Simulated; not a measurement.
# S8PbMo6Se, PBE: a self-consistent calculation at fixed positions

Program: an electronic-structure code (development build), plane waves with its own PAW datasets. The cell is a crystal's, with a point defect. It was generated, and needn't be a real material.

## Input

Lengths are in Å, energies in eV and positions fractional. Keys for the starting density, mixing and convergence are left out.

```yaml
crystal:
  lattice:
    - [4.489006, 2.775674, 3.928464]
    - [-4.601741, 2.768694, 4.06926]
    - [-0.062412, -5.457162, 3.938144]
  atoms:
    - { symbol: S, position: [0.229038, 0.246776, 0.256748] }
    - { symbol: S, position: [0.757457, 0.728871, 0.750474] }
    - { symbol: S, position: [0.385324, 0.135416, 0.764607] }
    - { symbol: S, position: [0.733189, 0.363403, 0.134544] }
    - { symbol: S, position: [0.116744, 0.75822, 0.380367] }
    - { symbol: S, position: [0.607308, 0.852701, 0.275497] }
    - { symbol: S, position: [0.303267, 0.605808, 0.881338] }
    - { symbol: S, position: [0.861089, 0.248962, 0.625574] }
    - { symbol: Pb, position: [0.01041, 0.947048, 0.016184] }
    - { symbol: Mo, position: [0.209429, 0.426086, 0.534168] }
    - { symbol: Mo, position: [0.590847, 0.260076, 0.425626] }
    - { symbol: Mo, position: [0.380569, 0.535197, 0.22472] }
    - { symbol: Mo, position: [0.747475, 0.57929, 0.432698] }
    - { symbol: Mo, position: [0.443533, 0.785298, 0.61499] }
    - { symbol: Mo, position: [0.621684, 0.434857, 0.762298] }
    - { symbol: Se, position: [0.404698, 0.945086, 0.038949] }
kpoints:
  mp_grid: { grid: [3, 3, 3], shift: [0.0, 0.0, 0.0] }
magnetization:
  spin_polarized: false
scf:
  occupations: { method: fermi_dirac }
  lower_state_search: "off"
hamiltonian:
  pseudopotentials: { kind: paw }
  xc: pbe
basis:
  ecutwfc: 420
```

## Result

- Free energy: -54330.1916 eV per cell, -3395.6370 eV per atom (its zero depends on the PAW datasets)
- Energy extrapolated to zero smearing: -54330.0989 eV per cell
- Valence electrons: 162
- k-points at the start of the run: 14
- Spin: not polarised

Electrons near each atom are the smooth valence density's integral over a sphere (radii in Å: S 1.32, Pb 1.40, Mo 1.40, Se 1.40). The spheres may overlap, only waves up to 11 Å⁻¹ are summed, and the values aren't ionic charges.

| Atom | Electrons |
|---|---|
| S 1 | 5.66 |
| S 2 | 5.76 |
| S 3 | 5.52 |
| S 4 | 5.54 |
| S 5 | 5.44 |
| S 6 | 5.76 |
| S 7 | 5.63 |
| S 8 | 5.79 |
| Pb 9 | 11.95 |
| Mo 10 | 12.86 |
| Mo 11 | 13.21 |
| Mo 12 | 13.09 |
| Mo 13 | 13.19 |
| Mo 14 | 12.89 |
| Mo 15 | 13.28 |
| Se 16 | 15.49 |

Long-wave Fourier components of the smooth valence density, as its integral over the cell times exp(-iG·r), in electrons:

| h k l | d, Å | Re | Im |
|---|---|---|---|
| 0 0 1 | 6.728 | -15.1 | -4.63 |
| 0 1 0 | 6.720 | -19.2 | 6.20 |
| 1 0 0 | 6.564 | -38.6 | -5.46 |
| 1 1 0 | 4.864 | 14.2 | -11.3 |
| 0 1 1 | 4.819 | 31.2 | 8.15 |
| 1 0 -1 | 4.700 | 12.0 | -10.0 |
| 1 0 1 | 4.696 | -0.68 | -12.9 |
| 0 1 -1 | 4.693 | 32.7 | 9.06 |
| 1 -1 0 | 4.544 | 1.80 | -7.53 |
| 1 1 1 | 3.977 | 18.5 | -5.57 |
| 1 1 -1 | 3.907 | -1.14 | -6.10 |
| 1 -1 -1 | 3.798 | -0.94 | -3.86 |
| 1 -1 1 | 3.733 | 1.54 | -7.49 |
| 0 0 2 | 3.364 | 9.35 | -5.41 |

This state isn't known to be the ground state.
